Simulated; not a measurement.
# Cl2, PBE: a self-consistent calculation at fixed positions

Program: an electronic-structure code (development build), plane waves with its own PAW datasets. The system is an isolated atom, molecule or cluster in a periodic box.

## Input

Lengths are in Å, energies in eV and positions fractional. Keys for the starting density, mixing and convergence are left out.

```yaml
crystal:
  lattice:
    - [7.290467, 0.0, 0.0]
    - [0.0, 11.043914, 0.0]
    - [0.0, 0.0, 10.165584]
  atoms:
    - { symbol: Cl, position: [0.209997, 0.043707, 0.883831] }
    - { symbol: Cl, position: [0.183352, 0.227069, 0.797615] }
kpoints:
  mp_grid: { grid: [1, 1, 1], shift: [0.0, 0.0, 0.0] }
magnetization:
  spin_polarized: false
scf:
  occupations: { method: fermi_dirac }
  lower_state_search: "off"
hamiltonian:
  pseudopotentials: { kind: paw }
  xc: pbe
basis:
  ecutwfc: 420
```

## Result

- Free energy: -2158.5777 eV per cell, -1079.2888 eV per atom (its zero depends on the PAW datasets)
- Energy extrapolated to zero smearing: -2158.5774 eV per cell
- Valence electrons: 14
- k-points at the start of the run: 1
- Spin: not polarised

Electrons near each atom are the smooth valence density's integral over a sphere (radii in Å: Cl 1.28). The spheres may overlap, only waves up to 11 Å⁻¹ are summed, and the values aren't ionic charges.

| Atom | Electrons |
|---|---|
| Cl 1 | 5.99 |
| Cl 2 | 5.99 |

Long-wave Fourier components of the smooth valence density, as its integral over the cell times exp(-iG·r), in electrons:

| h k l | d, Å | Re | Im |
|---|---|---|---|
| 0 1 0 | 11.044 | 7.37 | -8.40 |
| 0 0 1 | 10.166 | 6.81 | 10.6 |
| 0 1 1 | 7.479 | 11.7 | 1.77 |
| 0 1 -1 | 7.479 | -2.31 | -8.00 |
| 1 0 0 | 7.290 | 4.02 | -11.5 |
| 1 1 0 | 6.084 | -5.07 | -8.94 |
| 1 -1 0 | 6.084 | 8.58 | -3.48 |
| 1 0 1 | 5.924 | 10.5 | -2.51 |
| 1 0 -1 | 5.924 | -6.97 | -8.87 |
| 0 2 0 | 5.522 | -0.61 | -4.64 |
| 1 1 1 | 5.221 | 4.94 | -9.37 |
| 1 1 -1 | 5.221 | -7.95 | -0.43 |
| 1 -1 1 | 5.221 | 5.41 | 3.83 |
| 1 -1 -1 | 5.221 | 1.85 | -9.90 |

This state isn't known to be the ground state.
